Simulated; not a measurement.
# OF2, a composed functional: a self-consistent calculation at fixed positions

Program: an electronic-structure code (development build), plane waves with its own PAW datasets. The system is an isolated atom, molecule or cluster in a periodic box.

## Input

Lengths are in Å, energies in eV and positions fractional. Keys for the starting density, mixing and convergence are left out.

```yaml
crystal:
  lattice:
    - [7.993723, 0.0, 0.0]
    - [0.0, 9.064226, 0.0]
    - [0.0, 0.0, 8.213087]
  atoms:
    - { symbol: O, position: [0.518980025, 0.545959033, 0.448591191] }
    - { symbol: F, position: [0.460901472, 0.593531928, 0.551408809] }
    - { symbol: F, position: [0.539098528, 0.406468072, 0.449794284] }
kpoints:
  mp_grid: { grid: [1, 1, 1], shift: [0, 0, 0] }
magnetization:
  spin_polarized: false
scf:
  occupations: { method: fixed }
hamiltonian:
  pseudopotentials: { kind: paw }
  xc: { exchange: pbesol, correlation: pbesol, exx: { coeff: 0.441 } }
basis:
  ecutwfc: 420
```

## Result

- Free energy: -2160.2987 eV per cell, -720.0996 eV per atom (its zero depends on the PAW datasets)
- Valence electrons: 20
- k-points at the start of the run: 1
- Spin: not polarised

Electrons near each atom are the smooth valence density's integral over a sphere (radii in Å: O 0.95, F 0.96). The spheres may overlap, only waves up to 11 Å⁻¹ are summed, and the values aren't ionic charges.

| Atom | Electrons |
|---|---|
| O 1 | 7.32 |
| F 2 | 7.72 |
| F 3 | 7.01 |

Long-wave Fourier components of the smooth valence density, as its integral over the cell times exp(-iG·r), in electrons:

| h k l | d, Å | Re | Im |
|---|---|---|---|
| 0 1 0 | 9.064 | -16.8 | 1.58 |
| 0 0 1 | 8.213 | -18.2 | -1.83 |
| 1 0 0 | 7.994 | -18.7 | 0.72 |
| 0 1 1 | 6.086 | 13.5 | 0.29 |
| 0 1 -1 | 6.086 | 17.0 | -3.10 |
| 1 1 0 | 5.995 | 17.2 | -2.15 |
| 1 -1 0 | 5.995 | 14.1 | 0.83 |
| 1 0 1 | 5.728 | 18.2 | 1.07 |
| 1 0 -1 | 5.728 | 15.7 | -2.38 |
| 1 1 1 | 4.842 | -15.1 | 0.41 |
| 1 1 -1 | 4.842 | -16.3 | 3.45 |
| 1 -1 1 | 4.842 | -15.5 | -2.39 |
| 1 -1 -1 | 4.842 | -10.2 | 0.94 |
| 0 2 0 | 4.532 | 8.96 | -2.74 |

This state isn't known to be the ground state.
